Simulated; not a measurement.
# Ti4Fe4O8, PBE +U: a self-consistent calculation at fixed positions

Program: an electronic-structure code (development build), plane waves with its own PAW datasets. The cell is a known structure type with other elements put in, at an estimated volume. It was generated, and needn't be a real material.

## Input

Lengths are in Å, energies in eV and positions fractional. Keys for the starting density, mixing and convergence are left out.

```yaml
crystal:
  lattice:
    - [1.33220128, 2.30744368, 0.0]
    - [3.99660384, -2.30744368, 0.0]
    - [0.0, 0.0, 10.46881267]
  atoms:
    - { symbol: Ti, position: [0.0, 0.3333, 0.25], spin: -1.0 }
    - { symbol: Ti, position: [0.5, 0.8333, 0.25], spin: -1.0 }
    - { symbol: Ti, position: [0.49995, 0.16665, 0.75], spin: -1.0 }
    - { symbol: Ti, position: [0.99995, 0.66665, 0.75], spin: 1.0 }
    - { symbol: Fe, position: [0.0, 0.0, 0.0], spin: -4.0 }
    - { symbol: Fe, position: [0.5, 0.5, 0.0], spin: 4.0 }
    - { symbol: Fe, position: [0.0, 0.0, 0.5], spin: 4.0 }
    - { symbol: Fe, position: [0.5, 0.5, 0.5], spin: -4.0 }
    - { symbol: O, position: [0.0, 0.3333, 0.0765] }
    - { symbol: O, position: [0.5, 0.8333, 0.0765] }
    - { symbol: O, position: [0.49995, 0.16665, 0.5765] }
    - { symbol: O, position: [0.99995, 0.66665, 0.5765] }
    - { symbol: O, position: [0.0, 0.3333, 0.4235] }
    - { symbol: O, position: [0.5, 0.8333, 0.4235] }
    - { symbol: O, position: [5.0e-05, 0.66665, 0.9235] }
    - { symbol: O, position: [0.50005, 0.16665, 0.9235] }
kpoints:
  mp_grid: { grid: [7, 4, 2], shift: [0.5, 0.0, 0.0] }
magnetization:
  spin_polarized: true
scf:
  occupations: { method: fermi_dirac }
hamiltonian:
  pseudopotentials: { kind: paw }
  xc: pbe
  hubbard:
    projectors: all-electron-ortho-atomic
    sites:
      - { species: Fe, l: d, u_eff: 1.21 }
      - { species: Ti, l: d, u_eff: 1.16 }
      - { species: O, l: p, u_eff: 0.0 }
    v: [{ species: [Fe, O], l: [d, p], v: 0.61, r_cut: 2.081 }]
basis:
  ecutwfc: 420
```

## Result

- Free energy: -32439.4196 eV per cell, -2027.4637 eV per atom (its zero depends on the PAW datasets)
- Energy extrapolated to zero smearing: -32439.3174 eV per cell
- Valence electrons: 160
- k-points at the start of the run: 30
- Spin: collinear
- Total spin moment of the cell: about 0.0 μB

Electrons near each atom are the smooth valence density's integral over a sphere (radii in Å: Ti 1.40, Fe 1.40, O 0.95). The spheres may overlap, only waves up to 11 Å⁻¹ are summed, and the values aren't ionic charges. The spin moments are the program's own, from other spheres that don't overlap.

| Atom | Electrons | Spin moment, μB |
|---|---|---|
| Ti 1 | 12.20 | 0.00 |
| Ti 2 | 12.20 | 0.00 |
| Ti 3 | 12.20 | 0.00 |
| Ti 4 | 12.20 | 0.00 |
| Fe 5 | 19.87 | -0.31 |
| Fe 6 | 19.87 | 0.31 |
| Fe 7 | 19.87 | 0.31 |
| Fe 8 | 19.87 | -0.31 |
| O 9 | 6.16 | 0.00 |
| O 10 | 6.16 | 0.00 |
| O 11 | 6.16 | 0.00 |
| O 12 | 6.16 | 0.00 |
| O 13 | 6.16 | 0.00 |
| O 14 | 6.16 | 0.00 |
| O 15 | 6.16 | 0.00 |
| O 16 | 6.16 | 0.00 |

Long-wave Fourier components of the smooth valence density, as its integral over the cell times exp(-iG·r), in electrons:

| h k l | d, Å | Re | Im |
|---|---|---|---|
| 0 0 2 | 5.234 | 41.3 | 0.00 |
| 0 0 4 | 2.617 | 57.7 | 0.00 |
| 1 -1 0 | 2.307 | 12.5 | 0.00 |
| 0 2 0 | 2.307 | 12.5 | -0.01 |
| 1 1 0 | 2.307 | 12.5 | -0.01 |
| 1 -1 1 | 2.253 | 30.7 | 0.00 |
| 1 -1 -1 | 2.253 | -30.7 | 0.00 |
| 0 2 1 | 2.253 | 30.7 | 0.01 |
| 0 2 -1 | 2.253 | -30.7 | -0.01 |
| 1 1 1 | 2.253 | -30.6 | -0.01 |
| 1 1 -1 | 2.253 | 30.7 | 0.01 |
| 1 -1 2 | 2.111 | 38.5 | 0.00 |
| 1 -1 -2 | 2.111 | 38.5 | 0.00 |
| 0 2 2 | 2.111 | 38.5 | 0.00 |

This state isn't known to be the ground state.
